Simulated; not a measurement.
# RbN2F7Cr, PBEsol: a self-consistent calculation at fixed positions

Program: an electronic-structure code (development build), plane waves with its own PAW datasets. The cell is a crystal's, with a point defect. It was generated, and needn't be a real material.

## Input

Lengths are in Å, energies in eV and positions fractional. Keys for the starting density, mixing and convergence are left out.

```yaml
crystal:
  lattice:
    - [6.143099, -0.075119, 0.028184]
    - [-0.048526, 4.000727, 0.042996]
    - [-2.623908, 0.091392, 5.783445]
  atoms:
    - { symbol: Rb, position: [0.504602, 0.499697, 0.001588] }
    - { symbol: "N", position: [0.19719, 0.978172, 0.311465] }
    - { symbol: "N", position: [0.788141, 0.024766, 0.673559] }
    - { symbol: F, position: [0.539452, 0.013667, 0.333519] }
    - { symbol: F, position: [0.486769, 0.993809, 0.675226] }
    - { symbol: F, position: [0.170457, 0.998284, 0.946289] }
    - { symbol: F, position: [0.839016, 0.980169, 0.048723] }
    - { symbol: F, position: [0.217821, 0.489512, 0.300854] }
    - { symbol: F, position: [0.807024, 0.538402, 0.716969] }
    - { symbol: F, position: [0.991544, 0.889651, 0.503375] }
    - { symbol: Cr, position: [0.975017, 0.468615, 0.569351] }
kpoints:
  mp_grid: { grid: [3, 5, 3], shift: [0.0, 0.5, 0.5] }
magnetization:
  spin_polarized: false
scf:
  occupations: { method: fermi_dirac, width: 0.0315 }
  lower_state_search: "off"
hamiltonian:
  pseudopotentials: { kind: paw }
  xc: pbesol
basis:
  ecutwfc: 420
```

## Result

- Free energy: -12906.5138 eV per cell, -1173.3194 eV per atom (its zero depends on the PAW datasets)
- Energy extrapolated to zero smearing: -12906.4819 eV per cell
- Valence electrons: 82
- k-points at the start of the run: 23
- Spin: not polarised

Electrons near each atom are the smooth valence density's integral over a sphere (radii in Å: Rb 1.40, N 1.02, F 0.96, Cr 1.40). The spheres may overlap, only waves up to 11 Å⁻¹ are summed, and the values aren't ionic charges.

| Atom | Electrons |
|---|---|
| Rb 1 | 7.49 |
| N 2 | 3.95 |
| N 3 | 4.12 |
| F 4 | 6.51 |
| F 5 | 6.52 |
| F 6 | 6.53 |
| F 7 | 6.51 |
| F 8 | 6.49 |
| F 9 | 6.69 |
| F 10 | 6.70 |
| Cr 11 | 14.20 |

Long-wave Fourier components of the smooth valence density, as its integral over the cell times exp(-iG·r), in electrons:

| h k l | d, Å | Re | Im |
|---|---|---|---|
| 0 0 1 | 5.794 | -11.0 | 5.51 |
| 1 0 0 | 5.606 | 11.1 | 3.11 |
| 1 0 -1 | 5.238 | 1.47 | -7.57 |
| 0 1 0 | 3.999 | 8.34 | 3.27 |
| 1 0 1 | 3.395 | -22.1 | 2.74 |
| 0 1 1 | 3.324 | 4.72 | -4.76 |
| 1 -1 0 | 3.277 | -6.03 | -2.99 |
| 0 1 -1 | 3.259 | 5.73 | 2.50 |
| 1 1 0 | 3.235 | -7.95 | 2.64 |
| 1 -1 -1 | 3.228 | 11.1 | 5.81 |
| 1 0 -2 | 3.152 | -1.69 | 8.68 |
| 1 1 -1 | 3.131 | 7.20 | 3.41 |
| 2 0 -1 | 3.061 | -4.56 | -7.08 |
| 0 0 2 | 2.897 | 5.11 | -6.04 |

This state isn't known to be the ground state.
